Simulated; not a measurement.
# N2Ti2I2Cl, PBE with spin-orbit coupling: a self-consistent calculation at fixed positions

Program: an electronic-structure code (development build), plane waves with its own PAW datasets. The cell is a crystal's, with a point defect. It was generated, and needn't be a real material.

## Input

Lengths are in Å, energies in eV and positions fractional. Keys for the starting density, mixing and convergence are left out.

```yaml
crystal:
  lattice:
    - [4.301887, -0.024506, 0.062634]
    - [-0.021857, 3.820301, 0.017326]
    - [0.14232, 0.04414, 9.823034]
  atoms:
    - { symbol: "N", position: [0.995633, 0.997719, 0.958235] }
    - { symbol: "N", position: [0.484761, 0.538678, 0.026303] }
    - { symbol: Ti, position: [0.98487, 0.524332, 0.081578], spin: 1, spin_axis: [0.01449, 0.00449, 0.99988] }
    - { symbol: Ti, position: [0.474527, 0.973447, 0.915062], spin: 1, spin_axis: [0.01449, 0.00449, 0.99988] }
    - { symbol: I, position: [0.970823, 0.026946, 0.312749] }
    - { symbol: I, position: [0.50614, 0.50964, 0.662186] }
    - { symbol: Cl, position: [0.860926, 0.009791, 0.70721] }
kpoints:
  mp_grid: { grid: [4, 5, 2], shift: [0.0, 0.0, 0.0] }
magnetization:
  noncollinear: true
  spin_orbit: true
scf:
  occupations: { method: fermi_dirac }
hamiltonian:
  pseudopotentials: { kind: paw_fr }
  xc: pbe
basis:
  ecutwfc: 420
```

## Result

- Free energy: -21881.4007 eV per cell, -3125.9144 eV per atom (its zero depends on the PAW datasets)
- Energy extrapolated to zero smearing: -21881.3578 eV per cell
- Valence electrons: 75
- k-points at the start of the run: 40
- Spin: spinor wavefunctions, with every site's spin moment under 0.01 μB

Electrons near each atom are the smooth valence density's integral over a sphere (radii in Å: N 1.02, Ti 1.40, I 1.40, Cl 1.28). The spheres may overlap, only waves up to 11 Å⁻¹ are summed, and the values aren't ionic charges.

| Atom | Electrons |
|---|---|
| N 1 | 4.71 |
| N 2 | 4.74 |
| Ti 3 | 10.67 |
| Ti 4 | 10.93 |
| I 5 | 15.08 |
| I 6 | 15.13 |
| Cl 7 | 6.32 |

Long-wave Fourier components of the smooth valence density, as its integral over the cell times exp(-iG·r), in electrons:

| h k l | d, Å | Re | Im |
|---|---|---|---|
| 0 0 1 | 9.820 | 12.7 | 5.76 |
| 0 0 2 | 4.910 | -2.92 | -4.18 |
| 1 0 0 | 4.300 | 3.10 | 5.69 |
| 1 0 1 | 3.982 | 0.32 | -28.3 |
| 1 0 -1 | 3.898 | 1.77 | 22.5 |
| 0 1 0 | 3.820 | 4.60 | 2.17 |
| 0 1 1 | 3.571 | -1.63 | -2.97 |
| 0 1 -1 | 3.549 | 2.55 | 10.3 |
| 1 0 2 | 3.283 | -2.76 | 1.22 |
| 0 0 3 | 3.273 | 29.6 | 3.22 |
| 1 0 -2 | 3.189 | -6.58 | -10.1 |
| 0 1 2 | 3.029 | -4.18 | 32.7 |
| 0 1 -2 | 3.002 | -7.67 | -26.1 |
| 1 -1 0 | 2.873 | 13.6 | 5.74 |

This state isn't known to be the ground state.
